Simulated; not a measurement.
# Cu2Te2, LDA: a self-consistent calculation at fixed positions

Program: an electronic-structure code (development build), plane waves with its own PAW datasets. The cell matches entry 1526237 of the Crystallography Open Database, at 0.985 times its volume per atom.

## Input

Lengths are in Å, energies in eV and positions fractional. Keys for the starting density, mixing and convergence are left out.

```yaml
crystal:
  lattice:
    - [3.13891138, 0.0, 0.0]
    - [0.0, 4.07113323, 0.0]
    - [0.0, 0.0, 6.92052853]
  atoms:
    - { symbol: Cu, position: [0.25, 0.75, 0.4527], spin: 1, spin_axis: [0.68039, -0.49399, -0.54133] }
    - { symbol: Cu, position: [0.75, 0.25, 0.5473], spin: 1, spin_axis: [0.72408, 0.64801, 0.23622] }
    - { symbol: Te, position: [0.25, 0.25, 0.2213] }
    - { symbol: Te, position: [0.75, 0.75, 0.7787] }
kpoints:
  mp_grid: { grid: [6, 5, 3], shift: [0.5, 0.0, 0.0] }
magnetization:
  noncollinear: true
  spin_orbit: false
scf:
  occupations: { method: fermi_dirac }
hamiltonian:
  pseudopotentials: { kind: paw }
  xc: lda
basis:
  ecutwfc: 420
```

## Result

- Free energy: -26766.0274 eV per cell, -6691.5069 eV per atom (its zero depends on the PAW datasets)
- Energy extrapolated to zero smearing: -26766.0045 eV per cell
- Valence electrons: 70
- k-points at the start of the run: 18
- Spin: spinor wavefunctions, with every site's spin moment under 0.01 μB

Electrons near each atom are the smooth valence density's integral over a sphere (radii in Å: Cu 1.40, Te 1.40). The spheres may overlap, only waves up to 11 Å⁻¹ are summed, and the values aren't ionic charges.

| Atom | Electrons |
|---|---|
| Cu 1 | 18.65 |
| Cu 2 | 18.65 |
| Te 3 | 14.11 |
| Te 4 | 14.11 |

Long-wave Fourier components of the smooth valence density, as its integral over the cell times exp(-iG·r), in electrons:

| h k l | d, Å | Re | Im |
|---|---|---|---|
| 0 0 1 | 6.920 | -29.2 | 0.00 |
| 0 1 1 | 3.509 | -11.7 | 0.00 |
| 0 1 -1 | 3.509 | 11.7 | 0.00 |
| 0 0 2 | 3.460 | 5.93 | 0.00 |
| 1 0 1 | 2.859 | -26.0 | 0.00 |
| 1 0 -1 | 2.859 | 26.0 | 0.00 |
| 0 1 2 | 2.637 | -21.1 | 0.00 |
| 0 1 -2 | 2.637 | 21.1 | 0.00 |
| 1 1 0 | 2.486 | 10.8 | 0.00 |
| 1 -1 0 | 2.486 | -10.8 | 0.00 |
| 1 1 1 | 2.340 | -26.9 | 0.00 |
| 1 1 -1 | 2.340 | -26.9 | 0.00 |
| 1 -1 1 | 2.340 | 26.9 | 0.00 |
| 1 -1 -1 | 2.340 | 26.9 | 0.00 |

This state isn't known to be the ground state.
